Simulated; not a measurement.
# NiAl, PBE: a self-consistent calculation at fixed positions

Program: an electronic-structure code (development build), plane waves with its own PAW datasets. The cell is a known structure type with other elements put in, at an estimated volume. It was generated, and needn't be a real material.

## Input

Lengths are in Å, energies in eV and positions fractional. Keys for the starting density, mixing and convergence are left out.

```yaml
crystal:
  lattice:
    - [2.91446, 0.0, 0.0]
    - [0.0, 2.91446, 0.0]
    - [0.0, 0.0, 2.91446]
  atoms:
    - { symbol: Ni, position: [0.5, 0.5, 0.5] }
    - { symbol: Al, position: [0.0, 0.0, 0.0] }
kpoints:
  mp_grid: { grid: [6, 6, 6], shift: [0.0, 0.0, 0.0] }
magnetization:
  spin_polarized: false
scf:
  occupations: { method: cold, width: 0.111 }
  lower_state_search: "off"
hamiltonian:
  pseudopotentials: { kind: paw }
  xc: pbe
basis:
  ecutwfc: 420
```

## Result

- Free energy: -6378.4969 eV per cell, -3189.2484 eV per atom (its zero depends on the PAW datasets)
- Energy extrapolated to zero smearing: -6378.4961 eV per cell
- Valence electrons: 21
- k-points at the start of the run: 20
- Spin: not polarised

Electrons near each atom are the smooth valence density's integral over a sphere (radii in Å: Ni 1.38, Al 1.40). The spheres may overlap, only waves up to 11 Å⁻¹ are summed, and the values aren't ionic charges.

| Atom | Electrons |
|---|---|
| Ni 1 | 17.96 |
| Al 2 | 2.59 |

Long-wave Fourier components of the smooth valence density, as its integral over the cell times exp(-iG·r), in electrons:

| h k l | d, Å | Re | Im |
|---|---|---|---|
| 0 0 1 | 2.914 | -13.0 | 0.00 |
| 0 1 0 | 2.914 | -13.0 | 0.00 |
| 1 0 0 | 2.914 | -13.0 | 0.00 |
| 0 1 1 | 2.061 | 10.6 | 0.00 |
| 0 1 -1 | 2.061 | 10.6 | 0.00 |
| 1 0 1 | 2.061 | 10.6 | 0.00 |
| 1 0 -1 | 2.061 | 10.6 | 0.00 |
| 1 1 0 | 2.061 | 10.6 | 0.00 |
| 1 -1 0 | 2.061 | 10.6 | 0.00 |
| 1 1 1 | 1.683 | -9.06 | 0.00 |
| 1 1 -1 | 1.683 | -9.06 | 0.00 |
| 1 -1 1 | 1.683 | -9.06 | 0.00 |
| 1 -1 -1 | 1.683 | -9.06 | 0.00 |
| 0 0 2 | 1.457 | 7.44 | 0.00 |

This state isn't known to be the ground state.
